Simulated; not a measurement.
# Zr3GeO8N, r2SCAN: a self-consistent calculation at fixed positions

Program: an electronic-structure code (development build), plane waves with its own PAW datasets. The cell is a crystal's, with a point defect. It was generated, and needn't be a real material.

## Input

Lengths are in Å, energies in eV and positions fractional. Keys for the starting density, mixing and convergence are left out.

```yaml
crystal:
  lattice:
    - [0.158521, 5.271082, -0.197602]
    - [5.35843, 0.158521, 0.003486]
    - [2.754835, 2.921128, -5.489222]
  atoms:
    - { symbol: Zr, position: [0.496586, 0.513104, 0.00191] }
    - { symbol: Zr, position: [0.736061, 0.237441, 0.540829] }
    - { symbol: Zr, position: [0.310367, 0.759648, 0.444532] }
    - { symbol: Ge, position: [0.992256, 0.004075, 0.025568] }
    - { symbol: O, position: [0.482239, 0.524752, 0.310473] }
    - { symbol: O, position: [0.507583, 0.870756, 0.667045] }
    - { symbol: O, position: [0.163777, 0.129186, 0.313839] }
    - { symbol: O, position: [0.879469, 0.453783, 0.670002] }
    - { symbol: O, position: [0.279642, 0.311838, 0.832139] }
    - { symbol: O, position: [0.652336, 0.087621, 0.202722] }
    - { symbol: O, position: [0.845768, 0.878397, 0.868809] }
    - { symbol: O, position: [0.110572, 0.689557, 0.155996] }
    - { symbol: "N", position: [0.027305, 0.487062, 0.032933] }
kpoints:
  mp_grid: { grid: [4, 4, 4], shift: [0.5, 0.0, 0.0] }
magnetization:
  spin_polarized: false
scf:
  occupations: { method: fermi_dirac }
  lower_state_search: "off"
hamiltonian:
  pseudopotentials: { kind: paw }
  xc: r2scan
total_charge: 1
basis:
  ecutwfc: 500
```

## Result

- Free energy: -21838.6558 eV per cell, -1679.8966 eV per atom (its zero depends on the PAW datasets)
- Energy extrapolated to zero smearing: -21838.5609 eV per cell
- Valence electrons: 102
- k-points at the start of the run: 32
- Spin: not polarised

Electrons near each atom are the smooth valence density's integral over a sphere (radii in Å: Zr 1.40, Ge 1.40, O 0.95, N 1.02). The spheres may overlap, only waves up to 11 Å⁻¹ are summed, and the values aren't ionic charges.

| Atom | Electrons |
|---|---|
| Zr 1 | 9.84 |
| Zr 2 | 9.87 |
| Zr 3 | 10.39 |
| Ge 4 | 14.19 |
| O 5 | 5.87 |
| O 6 | 5.71 |
| O 7 | 5.70 |
| O 8 | 5.69 |
| O 9 | 5.66 |
| O 10 | 5.79 |
| O 11 | 5.60 |
| O 12 | 5.73 |
| N 13 | 4.35 |

Long-wave Fourier components of the smooth valence density, as its integral over the cell times exp(-iG·r), in electrons:

| h k l | d, Å | Re | Im |
|---|---|---|---|
| 0 0 1 | 5.381 | 9.17 | -5.22 |
| 1 0 1 | 4.868 | 4.62 | -0.62 |
| 0 1 0 | 4.801 | 1.53 | 0.27 |
| 0 1 1 | 4.782 | 3.73 | -0.02 |
| 1 0 0 | 4.585 | 2.31 | -0.83 |
| 1 1 1 | 3.866 | 4.57 | 1.03 |
| 1 -1 0 | 3.641 | 2.88 | 8.07 |
| 1 1 2 | 3.220 | 23.6 | -0.14 |
| 1 -1 1 | 3.097 | 23.8 | -0.56 |
| 1 0 2 | 3.073 | 19.4 | -3.57 |
| 1 1 0 | 3.064 | 17.7 | 2.58 |
| 0 1 -1 | 2.986 | 0.55 | 3.83 |
| 0 1 2 | 2.973 | 0.71 | 2.22 |
| 1 -1 -1 | 2.941 | 25.6 | 0.61 |

This state isn't known to be the ground state.
